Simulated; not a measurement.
# Cu4Te6Hf2, r2SCAN: a self-consistent calculation at fixed positions

Program: an electronic-structure code (development build), plane waves with its own PAW datasets. The cell is disordered. It was generated, and needn't be a real material.

## Input

Lengths are in Å, energies in eV and positions fractional. Keys for the starting density, mixing and convergence are left out.

```yaml
crystal:
  lattice:
    - [6.538114, -1.523865, -0.781135]
    - [-1.100137, 6.645345, 1.033107]
    - [-1.030397, 1.690174, 7.446671]
  atoms:
    - { symbol: Cu, position: [0.832006, 0.450167, 0.354986] }
    - { symbol: Cu, position: [0.470672, 0.863839, 0.26153] }
    - { symbol: Te, position: [0.505033, 0.13591, 0.550846] }
    - { symbol: Te, position: [0.577763, 0.207075, 0.909695] }
    - { symbol: Te, position: [0.914195, 0.044699, 0.700942] }
    - { symbol: Te, position: [0.316054, 0.315035, 0.061815] }
    - { symbol: Cu, position: [0.45669, 0.771789, 0.874902] }
    - { symbol: Cu, position: [0.600593, 0.637753, 0.643502] }
    - { symbol: Te, position: [0.057279, 0.766676, 0.559755] }
    - { symbol: Te, position: [0.124151, 0.249444, 0.372231] }
    - { symbol: Hf, position: [0.887513, 0.930791, 0.126369] }
    - { symbol: Hf, position: [0.003511, 0.588372, 0.984053] }
kpoints:
  mp_grid: { grid: [3, 3, 3], shift: [0.0, 0.0, 0.5] }
magnetization:
  spin_polarized: false
scf:
  occupations: { method: fermi_dirac }
  lower_state_search: "off"
hamiltonian:
  pseudopotentials: { kind: paw }
  xc: r2scan
basis:
  ecutwfc: 500
```

## Result

- Free energy: -99953.5602 eV per cell, -8329.4633 eV per atom (its zero depends on the PAW datasets)
- Energy extrapolated to zero smearing: -99953.4166 eV per cell
- Valence electrons: 224
- k-points at the start of the run: 14
- Spin: not polarised

Electrons near each atom are the smooth valence density's integral over a sphere (radii in Å: Cu 1.40, Te 1.40, Hf 1.40). The spheres may overlap, only waves up to 11 Å⁻¹ are summed, and the values aren't ionic charges.

| Atom | Electrons |
|---|---|
| Cu 1 | 18.31 |
| Cu 2 | 18.10 |
| Te 3 | 14.16 |
| Te 4 | 14.13 |
| Te 5 | 14.14 |
| Te 6 | 14.15 |
| Cu 7 | 18.31 |
| Cu 8 | 18.15 |
| Te 9 | 14.13 |
| Te 10 | 14.21 |
| Hf 11 | 23.71 |
| Hf 12 | 23.66 |

Long-wave Fourier components of the smooth valence density, as the integral over the cell of the density times exp(-iG·r), in electrons:

| h k l | d, Å | Re | Im |
|---|---|---|---|
| 0 0 1 | 7.023 | 13.7 | -4.67 |
| 1 0 0 | 6.128 | 3.82 | 19.2 |
| 0 1 0 | 5.968 | 8.80 | 20.8 |
| 0 1 1 | 5.437 | -15.6 | 7.52 |
| 1 -1 -1 | 5.321 | -6.33 | 8.82 |
| 1 -1 0 | 5.182 | -3.99 | 0.59 |
| 1 0 -1 | 5.048 | 8.25 | 15.2 |
| 1 0 1 | 4.281 | -0.59 | -27.5 |
| 0 1 -1 | 3.988 | 11.7 | 12.8 |
| 1 1 0 | 3.722 | -20.4 | -0.06 |
| 1 -1 -2 | 3.677 | -11.9 | 19.0 |
| 1 -1 1 | 3.542 | -2.20 | 14.7 |
| 0 1 2 | 3.533 | -4.89 | -37.2 |
| 0 0 2 | 3.512 | 14.6 | -4.44 |

This state isn't known to be the ground state.
